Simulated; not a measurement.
# Cl4Te4Cd6, a composed functional: a self-consistent calculation at fixed positions

Program: an electronic-structure code (development build), plane waves with its own PAW datasets. The cell is a slab in vacuum. It was generated, and needn't be a real material.

## Input

Lengths are in Å, energies in eV and positions fractional. Keys for the starting density, mixing and convergence are left out.

```yaml
crystal:
  lattice:
    - [12.880243, 0.0, 0.0]
    - [-0.002522, -7.897367, 0.0]
    - [0.0, 0.0, 10.807758]
  atoms:
    - { symbol: Cl, position: [0.65692, 0.756939, 0.315793] }
    - { symbol: Cl, position: [0.121501, 0.738253, 0.217571] }
    - { symbol: Cl, position: [0.915788, 0.42647, 0.068535] }
    - { symbol: Cl, position: [0.37559, 0.367938, 0.080081] }
    - { symbol: Te, position: [0.121917, 0.254066, 0.28949] }
    - { symbol: Te, position: [0.891694, 0.961384, 0.031838] }
    - { symbol: Te, position: [0.673475, 0.268861, 0.186988] }
    - { symbol: Te, position: [0.389419, 0.837717, 0.072522] }
    - { symbol: Cd, position: [0.163037, 0.484512, 0.082652] }
    - { symbol: Cd, position: [0.870261, 0.699471, 0.234398] }
    - { symbol: Cd, position: [0.262708, 0.047276, 0.196683] }
    - { symbol: Cd, position: [0.523582, 0.460707, 0.2792] }
    - { symbol: Cd, position: [0.983096, 0.121437, 0.16741] }
    - { symbol: Cd, position: [0.538977, 0.054195, 0.153841] }
kpoints:
  mp_grid: { grid: [2, 3, 1], shift: [0.0, 0.5, 0.0] }
magnetization:
  spin_polarized: false
scf:
  occupations: { method: fermi_dirac }
  lower_state_search: "off"
hamiltonian:
  pseudopotentials: { kind: paw }
  xc:
    exchange: { pbe: { weight: 1.0, kappa: 1.21, mu: 0.2055 } }
    correlation: pbe
basis:
  ecutwfc: 420
```

## Result

- Free energy: -81697.8311 eV per cell, -5835.5594 eV per atom (its zero depends on the PAW datasets)
- Energy extrapolated to zero smearing: -81697.8067 eV per cell
- Valence electrons: 212
- k-points at the start of the run: 4
- Spin: not polarised

Electrons near each atom are the smooth valence density's integral over a sphere (radii in Å: Cl 1.28, Te 1.40, Cd 1.40). The spheres may overlap, only waves up to 11 Å⁻¹ are summed, and the values aren't ionic charges.

| Atom | Electrons |
|---|---|
| Cl 1 | 6.11 |
| Cl 2 | 6.17 |
| Cl 3 | 6.14 |
| Cl 4 | 6.12 |
| Te 5 | 14.25 |
| Te 6 | 14.27 |
| Te 7 | 14.18 |
| Te 8 | 14.10 |
| Cd 9 | 18.46 |
| Cd 10 | 18.40 |
| Cd 11 | 18.70 |
| Cd 12 | 18.54 |
| Cd 13 | 19.15 |
| Cd 14 | 18.79 |

Long-wave Fourier components of the smooth valence density, as its integral over the cell times exp(-iG·r), in electrons:

| h k l | d, Å | Re | Im |
|---|---|---|---|
| 1 0 0 | 12.880 | 9.34 | -9.60 |
| 0 0 1 | 10.808 | 83.4 | -155 |
| 1 0 1 | 8.279 | 6.34 | -13.4 |
| 1 0 -1 | 8.279 | 15.0 | -9.54 |
| 0 1 0 | 7.897 | 16.2 | -21.1 |
| 1 -1 0 | 6.734 | 12.7 | -0.45 |
| 1 1 0 | 6.732 | -7.82 | 0.88 |
| 2 0 0 | 6.440 | 22.4 | -3.48 |
| 0 1 1 | 6.376 | -1.70 | -15.5 |
| 0 1 -1 | 6.376 | 40.6 | 3.69 |
| 1 -1 1 | 5.715 | -35.8 | -0.74 |
| 1 -1 -1 | 5.715 | -5.52 | 29.6 |
| 1 1 1 | 5.714 | -7.37 | 20.3 |
| 1 1 -1 | 5.714 | 6.06 | 5.47 |

This state isn't known to be the ground state.
